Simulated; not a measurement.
# Ag2Ce2Se4, a composed functional: a self-consistent calculation at fixed positions

Program: an electronic-structure code (development build), plane waves with its own PAW datasets. The cell is a known structure type with other elements put in, at an estimated volume. It was generated, and needn't be a real material.

## Input

Lengths are in Å, energies in eV and positions fractional. Keys for the starting density, mixing and convergence are left out.

```yaml
crystal:
  lattice:
    - [0.0, 5.74529196, 0.0]
    - [5.74529196, 0.0, 0.0]
    - [2.87264598, 2.87264598, -6.33044062]
  atoms:
    - { symbol: Ag, position: [0.5, 0.5, 0.0] }
    - { symbol: Ag, position: [0.25, 0.75, 0.5] }
    - { symbol: Ce, position: [0.0, 0.0, 0.0] }
    - { symbol: Ce, position: [0.75, 0.25, 0.5] }
    - { symbol: Se, position: [0.29, 0.29, 0.42] }
    - { symbol: Se, position: [0.04, 0.54, 0.92] }
    - { symbol: Se, position: [0.46, 0.96, 0.08] }
    - { symbol: Se, position: [0.71, 0.71, 0.58] }
kpoints:
  mp_grid: { grid: [4, 4, 3], shift: [0.5, 0.5, 0.0] }
magnetization:
  spin_polarized: false
scf:
  occupations: { method: gaussian, width: 0.2431 }
  lower_state_search: "off"
hamiltonian:
  pseudopotentials: { kind: paw }
  xc: { exchange: { pbe: 0.8, rpbe: 0.2 }, correlation: pbe }
basis:
  ecutwfc: 420
```

## Result

- Free energy: -50227.6893 eV per cell, -6278.4612 eV per atom (its zero depends on the PAW datasets)
- Energy extrapolated to zero smearing: -50227.4046 eV per cell
- Valence electrons: 126
- k-points at the start of the run: 16
- Spin: not polarised

Electrons near each atom are the smooth valence density's integral over a sphere (radii in Å: Ag 1.40, Ce 1.40, Se 1.40). The spheres may overlap, only waves up to 11 Å⁻¹ are summed, and the values aren't ionic charges.

| Atom | Electrons |
|---|---|
| Ag 1 | 17.97 |
| Ag 2 | 17.97 |
| Ce 3 | 9.30 |
| Ce 4 | 9.30 |
| Se 5 | 15.08 |
| Se 6 | 15.08 |
| Se 7 | 15.08 |
| Se 8 | 15.08 |

Long-wave Fourier components of the smooth valence density, as its integral over the cell times exp(-iG·r), in electrons:

| h k l | d, Å | Re | Im |
|---|---|---|---|
| 0 1 0 | 5.232 | -15.0 | 15.0 |
| 0 1 1 | 5.232 | -15.0 | -15.0 |
| 1 0 0 | 5.232 | -15.0 | -15.0 |
| 1 0 1 | 5.232 | -15.0 | 15.0 |
| 1 1 0 | 3.419 | -2.81 | 0.00 |
| 1 1 2 | 3.419 | -2.81 | 0.00 |
| 1 -1 1 | 3.419 | -2.81 | 0.00 |
| 1 -1 -1 | 3.419 | -2.81 | 0.00 |
| 0 1 2 | 3.401 | 7.97 | -7.97 |
| 0 1 -1 | 3.401 | 7.97 | 7.97 |
| 1 0 2 | 3.401 | 7.97 | 7.97 |
| 1 0 -1 | 3.401 | 7.97 | -7.97 |
| 0 0 2 | 3.165 | 61.0 | 0.00 |
| 0 2 1 | 2.873 | 75.3 | 0.00 |

This state isn't known to be the ground state.
